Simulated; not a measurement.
# Os6Hf6, r2SCAN: a self-consistent calculation at fixed positions

Program: an electronic-structure code (development build), plane waves with its own PAW datasets. The cell is a slab in vacuum. It was generated, and needn't be a real material.

## Input

Lengths are in Å, energies in eV and positions fractional. Keys for the starting density, mixing and convergence are left out.

```yaml
crystal:
  lattice:
    - [3.238278, 0.0, 0.0]
    - [-0.001472, 3.237189, 0.0]
    - [0.0, 0.0, 34.9871359]
  atoms:
    - { symbol: Os, position: [0.495413, 0.514931, 0.28899487] }
    - { symbol: Os, position: [0.526398, 0.530505, 0.38438578] }
    - { symbol: Os, position: [0.49677, 0.479773, 0.47699726] }
    - { symbol: Os, position: [0.496797, 0.524087, 0.56687985] }
    - { symbol: Os, position: [0.497988, 0.485886, 0.661223] }
    - { symbol: Os, position: [0.506833, 0.537509, 0.75705356] }
    - { symbol: Hf, position: [0.947747, 0.971046, 0.24294644] }
    - { symbol: Hf, position: [0.958089, 0.973191, 0.33786148] }
    - { symbol: Hf, position: [0.988261, 0.013665, 0.42958354] }
    - { symbol: Hf, position: [0.980943, 0.034233, 0.52321499] }
    - { symbol: Hf, position: [0.957318, 0.003243, 0.61656512] }
    - { symbol: Hf, position: [0.037785, 0.061347, 0.71038608] }
kpoints:
  mp_grid: { grid: [6, 6, 1], shift: [0.5, 0.5, 0.0] }
magnetization:
  spin_polarized: false
scf:
  occupations: { method: methfessel_paxton, width: 0.0191 }
  lower_state_search: "off"
hamiltonian:
  pseudopotentials: { kind: paw }
  xc: r2scan
efield:
  axis: 3
  dipole_correction: true
basis:
  ecutwfc: 500
```

## Result

- Free energy: -162787.4334 eV per cell, -13565.6194 eV per atom (its zero depends on the PAW datasets)
- Energy extrapolated to zero smearing: -162787.4332 eV per cell
- Valence electrons: 252
- k-points at the start of the run: 18
- Spin: not polarised

Electrons near each atom are the smooth valence density's integral over a sphere (radii in Å: Os 1.40, Hf 1.40). The spheres may overlap, only waves up to 11 Å⁻¹ are summed, and the values aren't ionic charges.

| Atom | Electrons |
|---|---|
| Os 1 | 14.95 |
| Os 2 | 15.04 |
| Os 3 | 14.98 |
| Os 4 | 14.98 |
| Os 5 | 14.99 |
| Os 6 | 14.60 |
| Hf 7 | 23.95 |
| Hf 8 | 24.20 |
| Hf 9 | 24.21 |
| Hf 10 | 24.28 |
| Hf 11 | 24.18 |
| Hf 12 | 24.15 |

Long-wave Fourier components of the smooth valence density, as its integral over the cell times exp(-iG·r), in electrons:

| h k l | d, Å | Re | Im |
|---|---|---|---|
| 0 0 1 | 34.987 | -141 | -5.23 |
| 0 0 2 | 17.494 | -25.1 | -1.60 |
| 0 0 3 | 11.662 | 38.5 | 4.22 |
| 0 0 4 | 8.747 | 24.7 | 4.14 |
| 0 0 5 | 6.997 | -15.3 | -3.16 |
| 0 0 6 | 5.831 | -22.3 | -8.22 |
| 0 0 7 | 4.998 | 3.29 | 4.63 |
| 0 0 8 | 4.373 | 20.9 | 8.75 |
| 0 0 9 | 3.888 | 1.49 | 4.50 |
| 0 0 10 | 3.499 | -17.3 | -40.2 |
| 1 0 0 | 3.238 | 47.7 | 16.0 |
| 0 1 0 | 3.237 | 48.9 | -1.96 |
| 1 0 1 | 3.224 | -15.6 | -21.8 |
| 1 0 -1 | 3.224 | -38.9 | 3.96 |

This state isn't known to be the ground state.
